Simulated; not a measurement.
# Si2Er2Fe, PBE: a self-consistent calculation at fixed positions

Program: an electronic-structure code (development build), plane waves with its own PAW datasets. The cell is a known structure type with other elements put in, at an estimated volume. It was generated, and needn't be a real material.

## Input

Lengths are in Å, energies in eV and positions fractional. Keys for the starting density, mixing and convergence are left out.

```yaml
crystal:
  lattice:
    - [0.0, 0.0, 3.95681079]
    - [4.20688649, -2.82086778, 1.97840589]
    - [4.20688649, 2.82086778, -1.97840589]
  atoms:
    - { symbol: Si, position: [0.79, 0.71, 0.29] }
    - { symbol: Si, position: [0.21, 0.29, 0.71] }
    - { symbol: Er, position: [0.5, 0.71218, 0.71218] }
    - { symbol: Er, position: [0.5, 0.28782, 0.28782] }
    - { symbol: Fe, position: [0.0, 0.0, 0.0] }
kpoints:
  mp_grid: { grid: [6, 4, 4], shift: [0.0, 0.0, 0.0] }
magnetization:
  spin_polarized: true
scf:
  occupations: { method: fermi_dirac }
hamiltonian:
  pseudopotentials: { kind: paw }
  xc: pbe
basis:
  ecutwfc: 420
```

## Result

- Free energy: -29928.9656 eV per cell, -5985.7931 eV per atom (its zero depends on the PAW datasets)
- Energy extrapolated to zero smearing: -29928.8164 eV per cell
- Valence electrons: 68
- k-points at the start of the run: 34
- Spin: collinear
- Total spin moment of the cell: about 7.0 μB

Electrons near each atom are the smooth valence density's integral over a sphere (radii in Å: Si 1.40, Er 1.40, Fe 1.40). The spheres may overlap, only waves up to 11 Å⁻¹ are summed, and the values aren't ionic charges. The spin moments are the program's own, from other spheres that don't overlap.

| Atom | Electrons | Spin moment, μB |
|---|---|---|
| Si 1 | 3.57 | -0.01 |
| Si 2 | 3.57 | -0.01 |
| Er 3 | 20.02 | 2.59 |
| Er 4 | 20.02 | 2.59 |
| Fe 5 | 15.50 | 2.05 |

Long-wave Fourier components of the smooth valence density, as its integral over the cell times exp(-iG·r), in electrons:

| h k l | d, Å | Re | Im |
|---|---|---|---|
| 0 1 0 | 4.686 | 4.08 | 0.00 |
| 0 0 1 | 4.686 | 4.08 | 0.00 |
| 0 1 1 | 4.207 | -13.2 | 0.00 |
| 1 0 -1 | 3.581 | 16.7 | 0.00 |
| 1 1 0 | 3.581 | 16.7 | 0.00 |
| 1 0 0 | 3.240 | -17.7 | 0.00 |
| 1 1 -1 | 3.240 | -17.7 | 0.00 |
| 0 1 -1 | 2.821 | 37.1 | 0.00 |
| 1 1 1 | 2.567 | 33.6 | 0.00 |
| 1 -1 -1 | 2.567 | 33.6 | 0.00 |
| 1 2 0 | 2.567 | 33.6 | 0.00 |
| 1 0 -2 | 2.567 | 33.6 | 0.00 |
| 0 1 2 | 2.511 | 26.5 | 0.00 |
| 0 2 1 | 2.511 | 26.5 | 0.00 |

This state isn't known to be the ground state. An open f shell has many self-consistent states, and a run often ends in a higher one.
